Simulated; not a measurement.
# Ga12Fe4, a composed functional: a self-consistent calculation at fixed positions

Program: an electronic-structure code (development build), plane waves with its own PAW datasets. The cell is strained, with displaced atoms. It was generated, and needn't be a real material.

## Input

Lengths are in Å, energies in eV and positions fractional. Keys for the starting density, mixing and convergence are left out.

```yaml
crystal:
  lattice:
    - [6.319861, 0.001048, -0.198913]
    - [0.001048, 6.25849, -0.028771]
    - [-0.209081, -0.030241, 6.556256]
  atoms:
    - { symbol: Ga, position: [0.004533, 0.477781, 0.995443] }
    - { symbol: Ga, position: [0.039812, 0.481846, 0.487191] }
    - { symbol: Ga, position: [0.517042, 0.992816, 0.522419] }
    - { symbol: Ga, position: [0.49661, 0.998231, 0.998148] }
    - { symbol: Fe, position: [0.357917, 0.350643, 0.993167] }
    - { symbol: Fe, position: [0.13347, 0.891666, 0.497269] }
    - { symbol: Fe, position: [0.634132, 0.639325, 0.978178] }
    - { symbol: Fe, position: [0.876693, 0.203392, 0.484812] }
    - { symbol: Ga, position: [0.118393, 0.198315, 0.25643] }
    - { symbol: Ga, position: [0.312952, 0.654606, 0.811218] }
    - { symbol: Ga, position: [0.855103, 0.868499, 0.219495] }
    - { symbol: Ga, position: [0.645294, 0.311423, 0.744255] }
    - { symbol: Ga, position: [0.679308, 0.339153, 0.275134] }
    - { symbol: Ga, position: [0.837858, 0.852453, 0.768412] }
    - { symbol: Ga, position: [0.347593, 0.636996, 0.261829] }
    - { symbol: Ga, position: [0.192616, 0.15997, 0.753393] }
kpoints:
  mp_grid: { grid: [3, 3, 3], shift: [0.5, 0.0, 0.5] }
magnetization:
  spin_polarized: false
scf:
  occupations: { method: methfessel_paxton, width: 0.0807 }
  lower_state_search: "off"
hamiltonian:
  pseudopotentials: { kind: paw }
  xc: { exchange: r2scan, correlation: pbesol }
basis:
  ecutwfc: 500
```

## Result

- Free energy: -63500.0965 eV per cell, -3968.7560 eV per atom (its zero depends on the PAW datasets)
- Energy extrapolated to zero smearing: -63500.0973 eV per cell
- Valence electrons: 220
- k-points at the start of the run: 14
- Spin: not polarised

Electrons near each atom are the smooth valence density's integral over a sphere (radii in Å: Ga 1.40, Fe 1.40). The spheres may overlap, only waves up to 11 Å⁻¹ are summed, and the values aren't ionic charges.

| Atom | Electrons |
|---|---|
| Ga 1 | 12.17 |
| Ga 2 | 12.56 |
| Ga 3 | 12.03 |
| Ga 4 | 12.21 |
| Fe 5 | 16.38 |
| Fe 6 | 15.91 |
| Fe 7 | 16.13 |
| Fe 8 | 16.82 |
| Ga 9 | 12.45 |
| Ga 10 | 12.34 |
| Ga 11 | 12.06 |
| Ga 12 | 12.14 |
| Ga 13 | 12.48 |
| Ga 14 | 12.00 |
| Ga 15 | 11.97 |
| Ga 16 | 12.37 |

Long-wave Fourier components of the smooth valence density, as its integral over the cell times exp(-iG·r), in electrons:

| h k l | d, Å | Re | Im |
|---|---|---|---|
| 0 0 1 | 6.546 | 4.70 | 1.66 |
| 1 0 0 | 6.310 | 3.69 | -3.57 |
| 0 1 0 | 6.258 | -2.20 | -13.0 |
| 1 0 -1 | 4.694 | -38.5 | 8.59 |
| 0 1 -1 | 4.545 | -26.8 | 5.87 |
| 0 1 1 | 4.503 | -33.2 | 15.1 |
| 1 -1 0 | 4.444 | 1.29 | 11.3 |
| 1 1 0 | 4.443 | 2.71 | -1.57 |
| 1 0 1 | 4.406 | -31.8 | -10.7 |
| 1 1 -1 | 3.767 | -24.3 | 16.5 |
| 1 -1 -1 | 3.744 | 22.5 | 1.31 |
| 1 -1 1 | 3.613 | 41.7 | 2.58 |
| 1 1 1 | 3.592 | -33.4 | 0.86 |
| 0 0 2 | 3.273 | 13.3 | 16.9 |

This state isn't known to be the ground state.
